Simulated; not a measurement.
# Tb2Ge4Co4, a composed functional: a self-consistent calculation at fixed positions

Program: an electronic-structure code (development build), plane waves with its own PAW datasets. The cell is strained, with displaced atoms. It was generated, and needn't be a real material.

## Input

Lengths are in Å, energies in eV and positions fractional. Keys for the starting density, mixing and convergence are left out.

```yaml
crystal:
  lattice:
    - [-1.88147, 1.887166, 5.05386]
    - [4.055312, 0.005301, 0.113039]
    - [0.010601, 7.518265, 0.016144]
  atoms:
    - { symbol: Tb, position: [0.007358, 0.001334, 0.012102] }
    - { symbol: Tb, position: [0.00196, 0.003277, 0.497763] }
    - { symbol: Ge, position: [0.743128, 0.368961, 0.319733] }
    - { symbol: Ge, position: [0.744202, 0.369669, 0.828312] }
    - { symbol: Ge, position: [0.255467, 0.635331, 0.180378] }
    - { symbol: Ge, position: [0.248642, 0.636418, 0.690088] }
    - { symbol: Co, position: [0.521462, 0.264285, 0.610793] }
    - { symbol: Co, position: [0.506451, 0.279447, 0.119093] }
    - { symbol: Co, position: [0.518065, 0.766243, 0.873562] }
    - { symbol: Co, position: [0.524544, 0.747336, 0.375089] }
kpoints:
  mp_grid: { grid: [4, 5, 3], shift: [0.5, 0.5, 0.5] }
magnetization:
  spin_polarized: false
scf:
  occupations: { method: fermi_dirac }
  lower_state_search: "off"
hamiltonian:
  pseudopotentials: { kind: paw }
  xc: { exchange: { rpbe: 0.64, b88: 0.36 }, correlation: pbe }
basis:
  ecutwfc: 420
```

## Result

- Free energy: -57655.1229 eV per cell, -5765.5123 eV per atom (its zero depends on the PAW datasets)
- Energy extrapolated to zero smearing: -57654.2545 eV per cell
- Valence electrons: 162
- k-points at the start of the run: 30
- Spin: not polarised

Electrons near each atom are the smooth valence density's integral over a sphere (radii in Å: Tb 1.40, Ge 1.40, Co 1.39). The spheres may overlap, only waves up to 11 Å⁻¹ are summed, and the values aren't ionic charges.

| Atom | Electrons |
|---|---|
| Tb 1 | 16.97 |
| Tb 2 | 16.97 |
| Ge 3 | 13.71 |
| Ge 4 | 13.57 |
| Ge 5 | 13.42 |
| Ge 6 | 13.32 |
| Co 7 | 17.05 |
| Co 8 | 17.14 |
| Co 9 | 16.99 |
| Co 10 | 17.00 |

Long-wave Fourier components of the smooth valence density, as its integral over the cell times exp(-iG·r), in electrons:

| h k l | d, Å | Re | Im |
|---|---|---|---|
| 0 0 1 | 7.045 | 0.64 | -2.06 |
| 1 0 0 | 5.100 | -30.6 | 5.81 |
| 1 0 1 | 5.053 | 0.28 | -2.52 |
| 0 1 0 | 3.839 | -4.56 | 0.31 |
| 1 -1 0 | 3.694 | -0.49 | -1.40 |
| 1 0 -1 | 3.580 | 0.15 | -1.72 |
| 0 1 1 | 3.547 | -1.50 | 1.63 |
| 1 0 2 | 3.532 | -10.2 | -0.74 |
| 0 0 2 | 3.523 | 2.15 | 0.21 |
| 1 -1 1 | 3.481 | -1.05 | -4.56 |
| 0 1 -1 | 3.219 | 0.34 | -0.26 |
| 1 -1 -1 | 3.096 | 0.38 | 4.71 |
| 0 1 2 | 2.759 | 10.1 | -3.33 |
| 1 1 1 | 2.757 | -0.06 | -2.56 |

This state isn't known to be the ground state.
